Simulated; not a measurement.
# P8V2, r2SCAN: a self-consistent calculation at fixed positions

Program: an electronic-structure code (development build), plane waves with its own PAW datasets. The cell is a slab in vacuum. It was generated, and needn't be a real material.

## Input

Lengths are in Å, energies in eV and positions fractional. Keys for the starting density, mixing and convergence are left out.

```yaml
crystal:
  lattice:
    - [5.202445, 0.0, 0.0]
    - [2.296581, -5.485809, 0.0]
    - [0.0, 0.0, 17.787374]
  atoms:
    - { symbol: P, position: [0.632805, 0.536486, 0.242908] }
    - { symbol: P, position: [0.229333, 0.546636, 0.216186] }
    - { symbol: P, position: [0.978636, 0.457223, 0.057033] }
    - { symbol: P, position: [0.364888, 0.460393, 0.094081] }
    - { symbol: V, position: [0.755181, 0.868928, 0.227415], spin: -2.0 }
    - { symbol: V, position: [0.831848, 0.097738, 0.07698], spin: 2.0 }
    - { symbol: P, position: [0.67578, 0.815431, 0.097359] }
    - { symbol: P, position: [0.272742, 0.821006, 0.049805] }
    - { symbol: P, position: [0.911575, 0.161558, 0.198886] }
    - { symbol: P, position: [0.298379, 0.183711, 0.248042] }
kpoints:
  mp_grid: { grid: [4, 4, 1], shift: [0.5, 0.0, 0.0] }
magnetization:
  spin_polarized: true
scf:
  occupations: { method: fermi_dirac }
hamiltonian:
  pseudopotentials: { kind: paw }
  xc: r2scan
basis:
  ecutwfc: 500
```

## Result

- Free energy: -11907.2174 eV per cell, -1190.7217 eV per atom (its zero depends on the PAW datasets)
- Energy extrapolated to zero smearing: -11907.1606 eV per cell
- Valence electrons: 66
- k-points at the start of the run: 8
- Spin: collinear
- Total spin moment of the cell: about 0.1 μB

Electrons near each atom are the smooth valence density's integral over a sphere (radii in Å: P 1.39, V 1.40). The spheres may overlap, only waves up to 11 Å⁻¹ are summed, and the values aren't ionic charges. The spin moments are the program's own, from other spheres that don't overlap.

| Atom | Electrons | Spin moment, μB |
|---|---|---|
| P 1 | 4.78 | 0.03 |
| P 2 | 5.02 | 0.00 |
| P 3 | 4.73 | 0.04 |
| P 4 | 4.97 | 0.01 |
| V 5 | 12.48 | -1.56 |
| V 6 | 12.58 | 1.45 |
| P 7 | 5.01 | 0.01 |
| P 8 | 4.78 | 0.00 |
| P 9 | 4.96 | -0.01 |
| P 10 | 4.77 | 0.02 |

Long-wave Fourier components of the smooth valence density, as its integral over the cell times exp(-iG·r), in electrons:

| h k l | d, Å | Re | Im |
|---|---|---|---|
| 0 0 1 | 17.787 | 33.1 | -46.3 |
| 0 0 2 | 8.894 | -11.1 | -32.2 |
| 0 0 3 | 5.929 | -7.19 | -1.99 |
| 0 1 0 | 5.486 | 9.00 | 1.97 |
| 0 1 1 | 5.242 | 8.01 | -7.22 |
| 0 1 -1 | 5.242 | 2.66 | 5.31 |
| 1 0 0 | 4.799 | 4.78 | 15.2 |
| 0 1 2 | 4.669 | -1.61 | -10.6 |
| 0 1 -2 | 4.669 | 0.07 | 1.18 |
| 1 0 1 | 4.633 | 17.2 | 5.68 |
| 1 0 -1 | 4.633 | -6.81 | 8.82 |
| 1 1 0 | 4.597 | 1.65 | 9.86 |
| 1 1 1 | 4.451 | 14.9 | 6.99 |
| 1 1 -1 | 4.451 | -1.67 | 1.77 |

This state isn't known to be the ground state.
